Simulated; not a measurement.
# Cs2Sb2F6, a composed functional: a self-consistent calculation at fixed positions

Program: an electronic-structure code (development build), plane waves with its own PAW datasets. The cell is a known structure type with other elements put in, at an estimated volume. It was generated, and needn't be a real material.

## Input

Lengths are in Å, energies in eV and positions fractional. Keys for the starting density, mixing and convergence are left out.

```yaml
crystal:
  lattice:
    - [3.445668, 1.989356, 5.405989]
    - [-3.445668, 1.989356, 5.405989]
    - [0.0, -3.978721, 5.405989]
  atoms:
    - { symbol: Cs, position: [0.2428, 0.2428, 0.2428] }
    - { symbol: Cs, position: [0.7428, 0.7428, 0.7428] }
    - { symbol: Sb, position: [0.9924, 0.9924, 0.9924] }
    - { symbol: Sb, position: [0.4924, 0.4924, 0.4924] }
    - { symbol: F, position: [0.7819, 0.6854, 0.2827] }
    - { symbol: F, position: [0.2827, 0.7819, 0.6854] }
    - { symbol: F, position: [0.6854, 0.2827, 0.7819] }
    - { symbol: F, position: [0.7827, 0.1854, 0.2819] }
    - { symbol: F, position: [0.1854, 0.2819, 0.7827] }
    - { symbol: F, position: [0.2819, 0.7827, 0.1854] }
kpoints:
  mp_grid: { grid: [2, 2, 2], shift: [0, 0, 0] }
magnetization:
  spin_polarized: false
scf:
  occupations: { method: fermi_dirac, width: 0.0115 }
hamiltonian:
  pseudopotentials: { kind: paw }
  xc: { preset: r2scan0, exx: 0.184 }
basis:
  ecutwfc: 500
```

## Result

The hybrid ran on the mesh above. Its free energy and density were then corrected to a 3×3×3 mesh, by adding the change that an r2SCAN run showed between the two meshes.

- Free energy: -29229.4460 eV per cell, -2922.9446 eV per atom (its zero depends on the PAW datasets)
- Valence electrons: 90
- k-points at the start of the run: 4
- Spin: not polarised

Electrons near each atom are the smooth valence density's integral over a sphere (radii in Å: Cs 1.40, Sb 1.40, F 0.96). The spheres may overlap, only waves up to 11 Å⁻¹ are summed, and the values aren't ionic charges.

| Atom | Electrons |
|---|---|
| Cs 1 | 6.67 |
| Cs 2 | 6.67 |
| Sb 3 | 12.66 |
| Sb 4 | 12.66 |
| F 5 | 6.68 |
| F 6 | 6.68 |
| F 7 | 6.68 |
| F 8 | 6.68 |
| F 9 | 6.68 |
| F 10 | 6.68 |

Long-wave Fourier components of the smooth valence density, as its integral over the cell times exp(-iG·r), in electrons:

| h k l | d, Å | Re | Im |
|---|---|---|---|
| 0 1 1 | 4.807 | 23.8 | -3.96 |
| 1 0 1 | 4.807 | 23.8 | -3.96 |
| 1 1 0 | 4.807 | 23.8 | -3.96 |
| 0 1 -1 | 3.446 | 15.2 | 0.00 |
| 1 0 -1 | 3.446 | 15.2 | 0.00 |
| 1 -1 0 | 3.446 | 15.2 | 0.00 |
| 1 1 2 | 3.354 | 15.1 | 0.37 |
| 1 2 1 | 3.354 | 15.1 | 0.37 |
| 2 1 1 | 3.354 | 15.1 | 0.37 |
| 1 0 2 | 2.906 | -12.4 | -0.01 |
| 0 1 2 | 2.906 | 12.4 | 0.01 |
| 0 2 1 | 2.906 | -12.4 | -0.01 |
| 1 2 0 | 2.906 | 12.4 | 0.01 |
| 2 0 1 | 2.906 | 12.4 | 0.01 |

This state isn't known to be the ground state.
